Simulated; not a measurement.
# ZrBr, PBE: a self-consistent calculation at fixed positions

Program: an electronic-structure code (development build), plane waves with its own PAW datasets. The cell is a known structure type with other elements put in, at an estimated volume. It was generated, and needn't be a real material.

## Input

Lengths are in Å, energies in eV and positions fractional. Keys for the starting density, mixing and convergence are left out.

```yaml
crystal:
  lattice:
    - [0.0, 2.938588, 2.938588]
    - [2.938588, 0.0, 2.938588]
    - [2.938588, 2.938588, 0.0]
  atoms:
    - { symbol: Zr, position: [0.0, 0.0, 0.0] }
    - { symbol: Br, position: [0.5, 0.5, 0.5] }
kpoints:
  mp_grid: { grid: [5, 5, 5], shift: [0.0, 0.0, 0.0] }
magnetization:
  spin_polarized: false
scf:
  occupations: { method: gaussian, width: 0.0776 }
  lower_state_search: "off"
hamiltonian:
  pseudopotentials: { kind: paw }
  xc: pbe
basis:
  ecutwfc: 420
```

## Result

- Free energy: -6966.5757 eV per cell, -3483.2878 eV per atom (its zero depends on the PAW datasets)
- Energy extrapolated to zero smearing: -6966.5727 eV per cell
- Valence electrons: 19
- k-points at the start of the run: 10
- Spin: not polarised

Electrons near each atom are the smooth valence density's integral over a sphere (radii in Å: Zr 1.40, Br 1.40). The spheres may overlap, only waves up to 11 Å⁻¹ are summed, and the values aren't ionic charges.

| Atom | Electrons |
|---|---|
| Zr 1 | 9.91 |
| Br 2 | 6.16 |

Long-wave Fourier components of the smooth valence density, as its integral over the cell times exp(-iG·r), in electrons:

| h k l | d, Å | Re | Im |
|---|---|---|---|
| 0 0 1 | 3.393 | 3.31 | 0.00 |
| 0 1 0 | 3.393 | 3.31 | 0.00 |
| 1 0 0 | 3.393 | 3.31 | 0.00 |
| 1 1 1 | 3.393 | 3.31 | 0.00 |
| 0 1 1 | 2.939 | 8.37 | 0.00 |
| 1 0 1 | 2.939 | 8.37 | 0.00 |
| 1 1 0 | 2.939 | 8.37 | 0.00 |
| 1 2 1 | 2.078 | 4.42 | 0.00 |
| 2 1 1 | 2.078 | 4.42 | 0.00 |
| 0 1 -1 | 2.078 | 4.42 | 0.00 |
| 1 0 -1 | 2.078 | 4.42 | 0.00 |
| 1 1 2 | 2.078 | 4.42 | 0.00 |
| 1 -1 0 | 2.078 | 4.42 | 0.00 |
| 0 1 2 | 1.772 | 2.14 | 0.00 |

This state isn't known to be the ground state.
